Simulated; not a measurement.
# PbSeSr3, Hartree-Fock: a self-consistent calculation at fixed positions

Program: an electronic-structure code (development build), plane waves with its own PAW datasets. The cell is a known structure type with other elements put in, at an estimated volume. It was generated, and needn't be a real material.

## Input

Lengths are in Å, energies in eV and positions fractional. Keys for the starting density, mixing and convergence are left out.

```yaml
crystal:
  lattice:
    - [5.461058, 0.0, 0.0]
    - [0.0, 5.461058, 0.0]
    - [0.0, 0.0, 5.461058]
  atoms:
    - { symbol: Pb, position: [0.0, 0.0, 0.0] }
    - { symbol: Se, position: [0.5, 0.5, 0.5] }
    - { symbol: Sr, position: [0.0, 0.5, 0.5] }
    - { symbol: Sr, position: [0.5, 0.0, 0.5] }
    - { symbol: Sr, position: [0.5, 0.5, 0.0] }
kpoints:
  mp_grid: { grid: [2, 2, 2], shift: [0, 0, 0] }
magnetization:
  spin_polarized: false
scf:
  occupations: { method: fermi_dirac }
hamiltonian:
  pseudopotentials: { kind: paw }
  xc: hf
basis:
  ecutwfc: 420
```

## Result

The hybrid ran on the mesh above. Its free energy and density were then corrected to a 4×4×4 mesh, by adding the change that a PBE run showed between the two meshes.

- Free energy: -27713.7645 eV per cell, -5542.7529 eV per atom (its zero depends on the PAW datasets)
- Valence electrons: 60
- k-points at the start of the run: 4
- Spin: not polarised

Electrons near each atom are the smooth valence density's integral over a sphere (radii in Å: Pb 1.40, Se 1.40, Sr 1.40). The spheres may overlap, only waves up to 11 Å⁻¹ are summed, and the values aren't ionic charges.

| Atom | Electrons |
|---|---|
| Pb 1 | 12.07 |
| Se 2 | 15.65 |
| Sr 3 | 8.03 |
| Sr 4 | 8.03 |
| Sr 5 | 8.03 |

Long-wave Fourier components of the smooth valence density, as its integral over the cell times exp(-iG·r), in electrons:

| h k l | d, Å | Re | Im |
|---|---|---|---|
| 0 0 1 | 5.461 | -9.80 | 0.00 |
| 0 1 0 | 5.461 | -9.80 | 0.00 |
| 1 0 0 | 5.461 | -9.80 | 0.00 |
| 0 1 1 | 3.862 | 16.3 | 0.00 |
| 0 1 -1 | 3.862 | 16.3 | 0.00 |
| 1 0 1 | 3.862 | 16.3 | 0.00 |
| 1 0 -1 | 3.862 | 16.3 | 0.00 |
| 1 1 0 | 3.862 | 16.3 | 0.00 |
| 1 -1 0 | 3.862 | 16.3 | 0.00 |
| 1 1 1 | 3.153 | 10.9 | 0.00 |
| 1 1 -1 | 3.153 | 10.9 | 0.00 |
| 1 -1 1 | 3.153 | 10.9 | 0.00 |
| 1 -1 -1 | 3.153 | 10.9 | 0.00 |
| 0 0 2 | 2.731 | 29.3 | 0.00 |

This state isn't known to be the ground state.
